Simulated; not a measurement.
# Cr2N6Li2, PBE +U: a self-consistent calculation at fixed positions

Program: an electronic-structure code (development build), plane waves with its own PAW datasets. The cell is a known structure type with other elements put in, at an estimated volume. It was generated, and needn't be a real material.

## Input

Lengths are in Å, energies in eV and positions fractional. Keys for the starting density, mixing and convergence are left out.

```yaml
crystal:
  lattice:
    - [2.5596354, 4.43341471, 0.0]
    - [-2.5596354, 4.43341471, 0.0]
    - [0.0, -2.95560947, 4.59668917]
  atoms:
    - { symbol: Cr, position: [6.0e-05, 6.0e-05, 0.00018], spin: 3.0 }
    - { symbol: Cr, position: [0.50006, 0.50006, 0.50018], spin: -3.0 }
    - { symbol: "N", position: [0.11165, 0.35879, 0.19131], spin: 0.0 }
    - { symbol: "N", position: [0.72087, 0.11165, 0.19131], spin: 0.0 }
    - { symbol: "N", position: [0.35879, 0.72087, 0.19131], spin: 0.0 }
    - { symbol: "N", position: [0.22087, 0.85879, 0.69131], spin: 0.0 }
    - { symbol: "N", position: [0.85879, 0.61165, 0.69131], spin: 0.0 }
    - { symbol: "N", position: [0.61165, 0.22087, 0.69131], spin: 0.0 }
    - { symbol: Li, position: [0.2803, 0.2803, 0.8409], spin: 0.0 }
    - { symbol: Li, position: [0.7803, 0.7803, 0.3409], spin: 0.0 }
kpoints:
  mp_grid: { grid: [4, 4, 4], shift: [0.0, 0.0, 0.0] }
magnetization:
  spin_polarized: true
scf:
  occupations: { method: fermi_dirac }
hamiltonian:
  pseudopotentials: { kind: paw }
  xc: pbe
  hubbard:
    projectors: all-electron-ortho-atomic
    sites: [{ species: Cr, l: d, u_eff: 6.67 }]
basis:
  ecutwfc: 420
```

## Result

- Free energy: -9450.0127 eV per cell, -945.0013 eV per atom (its zero depends on the PAW datasets)
- Energy extrapolated to zero smearing: -9449.9550 eV per cell
- Valence electrons: 64
- k-points at the start of the run: 14
- Spin: collinear
- Total spin moment of the cell: about 4.0 μB

Electrons near each atom are the smooth valence density's integral over a sphere (radii in Å: Cr 1.40, N 1.02, Li 1.40). The spheres may overlap, only waves up to 11 Å⁻¹ are summed, and the values aren't ionic charges. The spin moments are the program's own, from other spheres that don't overlap.

| Atom | Electrons | Spin moment, μB |
|---|---|---|
| Cr 1 | 14.45 | -2.10 |
| Cr 2 | 14.45 | -2.10 |
| N 3 | 4.63 | 1.15 |
| N 4 | 4.63 | 1.15 |
| N 5 | 4.63 | 1.15 |
| N 6 | 4.63 | 1.15 |
| N 7 | 4.63 | 1.15 |
| N 8 | 4.63 | 1.15 |
| Li 9 | 3.32 | 0.05 |
| Li 10 | 3.32 | 0.05 |

Long-wave Fourier components of the smooth valence density, as its integral over the cell times exp(-iG·r), in electrons:

| h k l | d, Å | Re | Im |
|---|---|---|---|
| 1 0 -1 | 3.729 | 20.1 | -3.06 |
| 1 1 0 | 3.729 | 20.1 | 3.06 |
| 0 1 -1 | 3.729 | 20.1 | -3.06 |
| 0 1 1 | 2.721 | 17.3 | -3.20 |
| 1 0 1 | 2.721 | 17.3 | -3.20 |
| 1 1 -2 | 2.721 | 17.3 | 3.20 |
| 2 1 -1 | 2.560 | 11.9 | 0.00 |
| 1 2 -1 | 2.560 | 11.9 | 0.00 |
| 1 -1 0 | 2.560 | 11.9 | 0.00 |
| 0 0 2 | 2.298 | 2.64 | -7.30 |
| 2 1 0 | 2.236 | -10.8 | -4.18 |
| 2 1 -2 | 2.236 | 10.8 | -4.18 |
| 1 2 0 | 2.236 | 10.8 | 4.18 |
| 1 2 -2 | 2.236 | -10.8 | 4.18 |

This state isn't known to be the ground state.
